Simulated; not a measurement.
# ZrRu3, PBE with spin-orbit coupling: a self-consistent calculation at fixed positions

Program: an electronic-structure code (development build), plane waves with its own PAW datasets. The cell is a known structure type with other elements put in, at an estimated volume. It was generated, and needn't be a real material.

## Input

Lengths are in Å, energies in eV and positions fractional. Keys for the starting density, mixing and convergence are left out.

```yaml
crystal:
  lattice:
    - [3.958502, 0.0, 0.0]
    - [0.0, 3.958502, 0.0]
    - [0.0, 0.0, 3.958502]
  atoms:
    - { symbol: Zr, position: [0.0, 0.0, 0.0] }
    - { symbol: Ru, position: [0.0, 0.5, 0.5], spin: 2, spin_axis: [0.0, 0.0, 1.0] }
    - { symbol: Ru, position: [0.5, 0.0, 0.5], spin: 2, spin_axis: [0.0, 0.0, 1.0] }
    - { symbol: Ru, position: [0.5, 0.5, 0.0], spin: 2, spin_axis: [0.0, 0.0, 1.0] }
kpoints:
  mp_grid: { grid: [5, 5, 5], shift: [0.5, 0.5, 0.5] }
magnetization:
  noncollinear: true
  spin_orbit: true
scf:
  occupations: { method: fermi_dirac }
hamiltonian:
  pseudopotentials: { kind: paw_fr }
  xc: pbe
basis:
  ecutwfc: 420
```

## Result

- Free energy: -21826.1921 eV per cell, -5456.5480 eV per atom (its zero depends on the PAW datasets)
- Energy extrapolated to zero smearing: -21826.1260 eV per cell
- Valence electrons: 60
- k-points at the start of the run: 18
- Spin: spinor wavefunctions, with every site's spin moment under 0.01 μB

Electrons near each atom are the smooth valence density's integral over a sphere (radii in Å: Zr 1.40, Ru 1.40). The spheres may overlap, only waves up to 11 Å⁻¹ are summed, and the values aren't ionic charges.

| Atom | Electrons |
|---|---|
| Zr 1 | 10.35 |
| Ru 2 | 15.26 |
| Ru 3 | 15.26 |
| Ru 4 | 15.26 |

Long-wave Fourier components of the smooth valence density, as its integral over the cell times exp(-iG·r), in electrons:

| h k l | d, Å | Re | Im |
|---|---|---|---|
| 0 0 1 | 3.958 | -4.04 | 0.00 |
| 0 1 0 | 3.958 | -4.04 | 0.00 |
| 1 0 0 | 3.958 | -4.04 | 0.00 |
| 0 1 1 | 2.799 | -3.59 | 0.00 |
| 0 1 -1 | 2.799 | -3.59 | 0.00 |
| 1 0 1 | 2.799 | -3.59 | 0.00 |
| 1 0 -1 | 2.799 | -3.59 | 0.00 |
| 1 1 0 | 2.799 | -3.59 | 0.00 |
| 1 -1 0 | 2.799 | -3.59 | 0.00 |
| 1 1 1 | 2.285 | 25.2 | 0.00 |
| 1 1 -1 | 2.285 | 25.2 | 0.00 |
| 1 -1 1 | 2.285 | 25.2 | 0.00 |
| 1 -1 -1 | 2.285 | 25.2 | 0.00 |
| 0 0 2 | 1.979 | 20.0 | 0.00 |

This state isn't known to be the ground state.
